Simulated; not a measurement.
# Yb2Cs2, r2SCAN: a self-consistent calculation at fixed positions

Program: an electronic-structure code (development build), plane waves with its own PAW datasets. The cell is a known structure type with other elements put in, at an estimated volume. It was generated, and needn't be a real material.

## Input

Lengths are in Å, energies in eV and positions fractional. Keys for the starting density, mixing and convergence are left out.

```yaml
crystal:
  lattice:
    - [0.0, 6.79802723, 6.79802723]
    - [3.39901362, 0.0, 3.39901362]
    - [3.39901362, 3.39901362, 0.0]
  atoms:
    - { symbol: Yb, position: [0.0, 0.0, 0.0], spin: 1.0 }
    - { symbol: Yb, position: [0.5, 0.0, 0.0], spin: -1.0 }
    - { symbol: Cs, position: [0.25, 0.5, 0.5] }
    - { symbol: Cs, position: [0.75, 0.5, 0.5] }
kpoints:
  mp_grid: { grid: [3, 5, 5], shift: [0.5, 0.0, 0.0] }
magnetization:
  spin_polarized: true
scf:
  occupations: { method: gaussian, width: 0.0354 }
hamiltonian:
  pseudopotentials: { kind: paw }
  xc: r2scan
basis:
  ecutwfc: 500
```

## Result

- Free energy: -38978.6192 eV per cell, -9744.6548 eV per atom (its zero depends on the PAW datasets)
- Energy extrapolated to zero smearing: -38978.6183 eV per cell
- Valence electrons: 66
- k-points at the start of the run: 24
- Spin: collinear
- Total spin moment of the cell: about 0.0 μB

Electrons near each atom are the smooth valence density's integral over a sphere (radii in Å: Yb 1.40, Cs 1.40). The spheres may overlap, only waves up to 11 Å⁻¹ are summed, and the values aren't ionic charges. The spin moments are the program's own, from other spheres that don't overlap.

| Atom | Electrons | Spin moment, μB |
|---|---|---|
| Yb 1 | 22.07 | 0.09 |
| Yb 2 | 22.07 | -0.09 |
| Cs 3 | 6.76 | 0.00 |
| Cs 4 | 6.76 | 0.00 |

Long-wave Fourier components of the smooth valence density, as its integral over the cell times exp(-iG·r), in electrons:

| h k l | d, Å | Re | Im |
|---|---|---|---|
| 0 1 0 | 3.925 | 28.5 | 0.00 |
| 0 0 1 | 3.925 | 28.5 | 0.00 |
| 2 1 1 | 3.925 | 28.5 | 0.00 |
| 2 0 0 | 3.925 | 28.5 | 0.00 |
| 2 0 1 | 3.399 | 42.3 | 0.00 |
| 2 1 0 | 3.399 | 42.3 | 0.00 |
| 0 1 1 | 3.399 | 42.3 | 0.00 |
| 0 1 -1 | 2.404 | 31.8 | 0.00 |
| 2 2 1 | 2.404 | 31.8 | 0.00 |
| 2 1 2 | 2.404 | 31.8 | 0.00 |
| 2 0 -1 | 2.404 | 31.8 | 0.00 |
| 2 -1 0 | 2.404 | 31.8 | 0.00 |
| 4 1 1 | 2.404 | 31.8 | 0.00 |
| 2 2 0 | 2.050 | 23.2 | 0.00 |

A later search on this cell and these settings reached a state 9.2 meV per atom lower, so the state above isn't the ground state.
